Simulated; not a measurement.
# Pt11Hf4Hg, a composed functional: a self-consistent calculation at fixed positions

Program: an electronic-structure code (development build), plane waves with its own PAW datasets. The cell is a crystal's, with a point defect. It was generated, and needn't be a real material.

## Input

Lengths are in Å, energies in eV and positions fractional. Keys for the starting density, mixing and convergence are left out.

```yaml
crystal:
  lattice:
    - [5.888104, -0.033772, 0.024837]
    - [-2.973299, 5.058507, 0.025917]
    - [0.040578, 0.072322, 9.527906]
  atoms:
    - { symbol: Pt, position: [0.506087, 0.023489, 0.996037] }
    - { symbol: Pt, position: [0.500408, 0.494398, 0.484454] }
    - { symbol: Pt, position: [0.970818, 0.481887, 0.99697] }
    - { symbol: Pt, position: [0.52247, 0.032098, 0.490533] }
    - { symbol: Pt, position: [0.503868, 0.51036, 0.012178] }
    - { symbol: Pt, position: [0.038832, 0.532287, 0.497283] }
    - { symbol: Hf, position: [0.353886, 0.670103, 0.247925] }
    - { symbol: Hf, position: [0.672746, 0.341332, 0.75278] }
    - { symbol: Hf, position: [0.013557, 0.989727, 0.006859] }
    - { symbol: Hf, position: [0.005956, 0.995379, 0.507967] }
    - { symbol: Pt, position: [0.836857, 0.6735, 0.241166] }
    - { symbol: Pt, position: [0.166866, 0.848253, 0.748883] }
    - { symbol: Hg, position: [0.328497, 0.168353, 0.250497] }
    - { symbol: Pt, position: [0.135646, 0.284758, 0.743087] }
    - { symbol: Pt, position: [0.826876, 0.176561, 0.255509] }
    - { symbol: Pt, position: [0.629293, 0.81439, 0.741225] }
kpoints:
  mp_grid: { grid: [4, 4, 2], shift: [0.0, 0.0, 0.0] }
magnetization:
  spin_polarized: false
scf:
  occupations: { method: fermi_dirac }
  lower_state_search: "off"
hamiltonian:
  pseudopotentials: { kind: paw }
  xc: { exchange: { pbe: 0.64, slater: 0.36 }, correlation: lda }
basis:
  ecutwfc: 420
```

## Result

- Free energy: -213824.0518 eV per cell, -13364.0032 eV per atom (its zero depends on the PAW datasets)
- Energy extrapolated to zero smearing: -213823.9489 eV per cell
- Valence electrons: 322
- k-points at the start of the run: 20
- Spin: not polarised

Electrons near each atom are the smooth valence density's integral over a sphere (radii in Å: Pt 1.40, Hf 1.40, Hg 1.40). The spheres may overlap, only waves up to 11 Å⁻¹ are summed, and the values aren't ionic charges.

| Atom | Electrons |
|---|---|
| Pt 1 | 17.03 |
| Pt 2 | 17.03 |
| Pt 3 | 17.01 |
| Pt 4 | 17.03 |
| Pt 5 | 17.03 |
| Pt 6 | 16.98 |
| Hf 7 | 23.95 |
| Hf 8 | 23.87 |
| Hf 9 | 23.93 |
| Hf 10 | 23.96 |
| Pt 11 | 17.07 |
| Pt 12 | 17.04 |
| Hg 13 | 18.91 |
| Pt 14 | 17.03 |
| Pt 15 | 17.02 |
| Pt 16 | 16.93 |

Long-wave Fourier components of the smooth valence density, as its integral over the cell times exp(-iG·r), in electrons:

| h k l | d, Å | Re | Im |
|---|---|---|---|
| 0 0 1 | 9.527 | -0.69 | -5.24 |
| 1 -1 0 | 5.110 | 10.9 | -9.31 |
| 1 0 0 | 5.059 | 3.83 | -0.59 |
| 0 1 0 | 5.041 | 10.9 | -3.85 |
| 0 0 2 | 4.763 | -2.20 | -3.29 |
| 1 -1 -1 | 4.504 | -12.5 | -2.04 |
| 1 -1 1 | 4.503 | 11.8 | -8.27 |
| 1 0 1 | 4.496 | -12.2 | 10.7 |
| 0 1 1 | 4.484 | 10.3 | 3.34 |
| 1 0 -1 | 4.440 | 12.0 | -2.16 |
| 0 1 -1 | 4.428 | -12.8 | -4.59 |
| 1 0 2 | 3.494 | 21.3 | -5.79 |
| 0 1 2 | 3.489 | 20.8 | -1.13 |
| 1 -1 -2 | 3.485 | 14.8 | 3.46 |

This state isn't known to be the ground state.
